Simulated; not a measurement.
# Ti2S4Li2Ni2Br4, PBE: a self-consistent calculation at fixed positions

Program: an electronic-structure code (development build), plane waves with its own PAW datasets. The cell is a stack of two films. It was generated, and needn't be a real material.

## Input

Lengths are in Å, energies in eV and positions fractional. Keys for the starting density, mixing and convergence are left out.

```yaml
crystal:
  lattice:
    - [7.064152, -0.001721, 0.001388]
    - [0.000903, -3.713326, -0.000789]
    - [0.002344, 0.002537, 11.933689]
  atoms:
    - { symbol: Ti, position: [0.69599, 0.094461, 0.169385] }
    - { symbol: Ti, position: [0.7264, 0.624854, 0.430201] }
    - { symbol: S, position: [0.934271, 0.125431, 0.029051] }
    - { symbol: S, position: [0.956885, 0.656006, 0.279024] }
    - { symbol: S, position: [0.464952, 0.619951, 0.102707] }
    - { symbol: S, position: [0.472015, 0.110481, 0.352973] }
    - { symbol: Li, position: [0.18507, 0.099609, 0.198987] }
    - { symbol: Li, position: [0.186238, 0.630236, 0.412961] }
    - { symbol: Ni, position: [0.949883, 0.785915, 0.601753] }
    - { symbol: Ni, position: [0.721187, 0.250291, 0.85584] }
    - { symbol: Br, position: [0.731912, 0.278991, 0.604727] }
    - { symbol: Br, position: [0.463823, 0.758239, 0.869154] }
    - { symbol: Br, position: [0.198543, 0.270982, 0.607882] }
    - { symbol: Br, position: [0.939355, 0.739011, 0.862986] }
kpoints:
  mp_grid: { grid: [3, 5, 2], shift: [0.0, 0.0, 0.5] }
magnetization:
  spin_polarized: false
scf:
  occupations: { method: cold, width: 0.0312 }
  lower_state_search: "off"
hamiltonian:
  pseudopotentials: { kind: paw }
  xc: pbe
basis:
  ecutwfc: 420
```

## Result

- Free energy: -31836.3576 eV per cell, -2274.0255 eV per atom (its zero depends on the PAW datasets)
- Energy extrapolated to zero smearing: -31836.3584 eV per cell
- Valence electrons: 118
- k-points at the start of the run: 15
- Spin: not polarised

Electrons near each atom are the smooth valence density's integral over a sphere (radii in Å: Ti 1.40, S 1.32, Li 1.40, Ni 1.38, Br 1.40). The spheres may overlap, only waves up to 11 Å⁻¹ are summed, and the values aren't ionic charges.

| Atom | Electrons |
|---|---|
| Ti 1 | 10.62 |
| Ti 2 | 10.70 |
| S 3 | 5.27 |
| S 4 | 5.32 |
| S 5 | 5.17 |
| S 6 | 5.23 |
| Li 7 | 2.52 |
| Li 8 | 2.67 |
| Ni 9 | 17.49 |
| Ni 10 | 17.35 |
| Br 11 | 6.19 |
| Br 12 | 6.02 |
| Br 13 | 6.08 |
| Br 14 | 6.12 |

Long-wave Fourier components of the smooth valence density, as its integral over the cell times exp(-iG·r), in electrons:

| h k l | d, Å | Re | Im |
|---|---|---|---|
| 0 0 1 | 11.934 | -5.42 | 8.71 |
| 1 0 0 | 7.064 | 10.4 | 40.2 |
| 1 0 1 | 6.080 | -20.8 | 15.5 |
| 1 0 -1 | 6.078 | -7.20 | -6.83 |
| 0 0 2 | 5.967 | 2.48 | 0.32 |
| 1 0 2 | 4.559 | -4.70 | -16.3 |
| 1 0 -2 | 4.558 | 15.1 | 16.8 |
| 0 0 3 | 3.978 | -17.0 | 20.2 |
| 0 1 0 | 3.713 | 3.85 | 1.90 |
| 0 1 -1 | 3.546 | 5.34 | -16.2 |
| 0 1 1 | 3.545 | 9.68 | -20.8 |
| 2 0 0 | 3.532 | -7.75 | 1.06 |
| 1 0 3 | 3.467 | 7.20 | -0.93 |
| 1 0 -3 | 3.466 | 16.7 | -36.8 |

This state isn't known to be the ground state.
